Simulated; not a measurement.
# RuBe15O16, r2SCAN +U: a self-consistent calculation at fixed positions

Program: an electronic-structure code (development build), plane waves with its own PAW datasets. The cell is a slab in vacuum. It was generated, and needn't be a real material.

## Input

Lengths are in Å, energies in eV and positions fractional. Keys for the starting density, mixing and convergence are left out.

```yaml
crystal:
  lattice:
    - [10.81877736, 0.0, 0.0]
    - [-5.40938868, 9.36933603, 0.0]
    - [0.0, 0.0, 12.0]
  atoms:
    - { symbol: Ru, position: [0.0, 0.0, 0.5], spin: 4.0 }
    - { symbol: Be, position: [0.0, 0.25, 0.5] }
    - { symbol: Be, position: [0.0, 0.5, 0.5] }
    - { symbol: Be, position: [0.0, 0.75, 0.5] }
    - { symbol: Be, position: [0.25, 0.0, 0.5] }
    - { symbol: Be, position: [0.25, 0.25, 0.5] }
    - { symbol: Be, position: [0.25, 0.5, 0.5] }
    - { symbol: Be, position: [0.25, 0.75, 0.5] }
    - { symbol: Be, position: [0.5, 0.0, 0.5] }
    - { symbol: Be, position: [0.5, 0.25, 0.5] }
    - { symbol: Be, position: [0.5, 0.5, 0.5] }
    - { symbol: Be, position: [0.5, 0.75, 0.5] }
    - { symbol: Be, position: [0.75, 0.0, 0.5] }
    - { symbol: Be, position: [0.75, 0.25, 0.5] }
    - { symbol: Be, position: [0.75, 0.5, 0.5] }
    - { symbol: Be, position: [0.75, 0.75, 0.5] }
    - { symbol: O, position: [0.082898827, 0.165797654, 0.5] }
    - { symbol: O, position: [0.083333333, 0.416666667, 0.5] }
    - { symbol: O, position: [0.083333333, 0.666666667, 0.5] }
    - { symbol: O, position: [0.082898827, 0.917101173, 0.5] }
    - { symbol: O, position: [0.333333333, 0.166666667, 0.5] }
    - { symbol: O, position: [0.333333333, 0.416666667, 0.5] }
    - { symbol: O, position: [0.333333333, 0.666666667, 0.5] }
    - { symbol: O, position: [0.333333333, 0.916666667, 0.5] }
    - { symbol: O, position: [0.583333333, 0.166666667, 0.5] }
    - { symbol: O, position: [0.583333333, 0.416666667, 0.5] }
    - { symbol: O, position: [0.583333333, 0.666666667, 0.5] }
    - { symbol: O, position: [0.583333333, 0.916666667, 0.5] }
    - { symbol: O, position: [0.833333333, 0.166666667, 0.5] }
    - { symbol: O, position: [0.833333333, 0.416666667, 0.5] }
    - { symbol: O, position: [0.833333333, 0.666666667, 0.5] }
    - { symbol: O, position: [0.834202346, 0.917101173, 0.5] }
kpoints:
  mp_grid: { grid: [2, 2, 1], shift: [0.0, 0.0, 0.0] }
magnetization:
  spin_polarized: true
scf:
  occupations: { method: fermi_dirac, width: 0.0186 }
hamiltonian:
  pseudopotentials: { kind: paw }
  xc: r2scan
  hubbard:
    projectors: all-electron-ortho-atomic
    sites: [{ species: Ru, l: d, u_eff: 3.54 }]
basis:
  ecutwfc: 500
total_charge: 2
```

## Result

- Free energy: -16411.5776 eV per cell, -512.8618 eV per atom (its zero depends on the PAW datasets)
- Energy extrapolated to zero smearing: -16411.5776 eV per cell
- Valence electrons: 140
- k-points at the start of the run: 4 (the crystal's symmetry wasn't imposed)
- Spin: collinear
- Total spin moment of the cell: about 2.0 μB

Electrons near each atom are the smooth valence density's integral over a sphere (radii in Å: Ru 1.40, Be 1.31, O 0.95). The spheres may overlap, only waves up to 11 Å⁻¹ are summed, and the values aren't ionic charges. The spin moments are the program's own, from other spheres that don't overlap.

| Atom | Electrons | Spin moment, μB |
|---|---|---|
| Ru 1 | 18.74 | 0.74 |
| Be 2 | 4.39 | 0.00 |
| Be 3 | 4.41 | 0.00 |
| Be 4 | 4.39 | 0.00 |
| Be 5 | 4.39 | 0.00 |
| Be 6 | 4.39 | 0.00 |
| Be 7 | 4.43 | 0.00 |
| Be 8 | 4.43 | 0.00 |
| Be 9 | 4.41 | 0.00 |
| Be 10 | 4.40 | 0.00 |
| Be 11 | 4.41 | 0.00 |
| Be 12 | 4.43 | 0.00 |
| Be 13 | 4.39 | 0.00 |
| Be 14 | 4.40 | 0.00 |
| Be 15 | 4.40 | 0.00 |
| Be 16 | 4.39 | 0.00 |
| O 17 | 6.29 | 0.12 |
| O 18 | 5.92 | 0.00 |
| O 19 | 5.92 | 0.00 |
| O 20 | 6.29 | 0.12 |
| O 21 | 5.92 | 0.00 |
| O 22 | 5.92 | 0.00 |
| O 23 | 5.93 | 0.00 |
| O 24 | 5.92 | 0.00 |
| O 25 | 5.93 | 0.00 |
| O 26 | 5.93 | 0.00 |
| O 27 | 5.92 | 0.00 |
| O 28 | 5.92 | 0.00 |
| O 29 | 5.92 | 0.00 |
| O 30 | 5.93 | 0.00 |
| O 31 | 5.92 | 0.00 |
| O 32 | 6.29 | 0.12 |

Eigenvalues of the Hubbard occupation matrices (spin up; spin down):

- Ru 1 4d: 0.48 0.48 0.89 0.97 0.97; 0.30 0.30 0.45 0.45 0.89

Long-wave Fourier components of the smooth valence density, as its integral over the cell times exp(-iG·r), in electrons:

| h k l | d, Å | Re | Im |
|---|---|---|---|
| 0 0 1 | 12.000 | -136 | 0.00 |
| 1 0 0 | 9.369 | 12.7 | 0.04 |
| 1 -1 0 | 9.369 | 12.7 | -0.04 |
| 0 1 0 | 9.369 | 12.7 | -0.04 |
| 1 0 1 | 7.385 | -12.3 | -0.04 |
| 1 0 -1 | 7.385 | -12.3 | -0.04 |
| 1 -1 1 | 7.385 | -12.3 | 0.04 |
| 1 -1 -1 | 7.385 | -12.3 | 0.04 |
| 0 1 1 | 7.385 | -12.3 | 0.04 |
| 0 1 -1 | 7.385 | -12.3 | 0.04 |
| 0 0 2 | 6.000 | 124 | 0.00 |
| 2 -1 0 | 5.409 | 11.9 | 0.00 |
| 1 1 0 | 5.409 | 11.9 | 0.00 |
| 1 -2 0 | 5.409 | 11.9 | 0.00 |

This state isn't known to be the ground state.
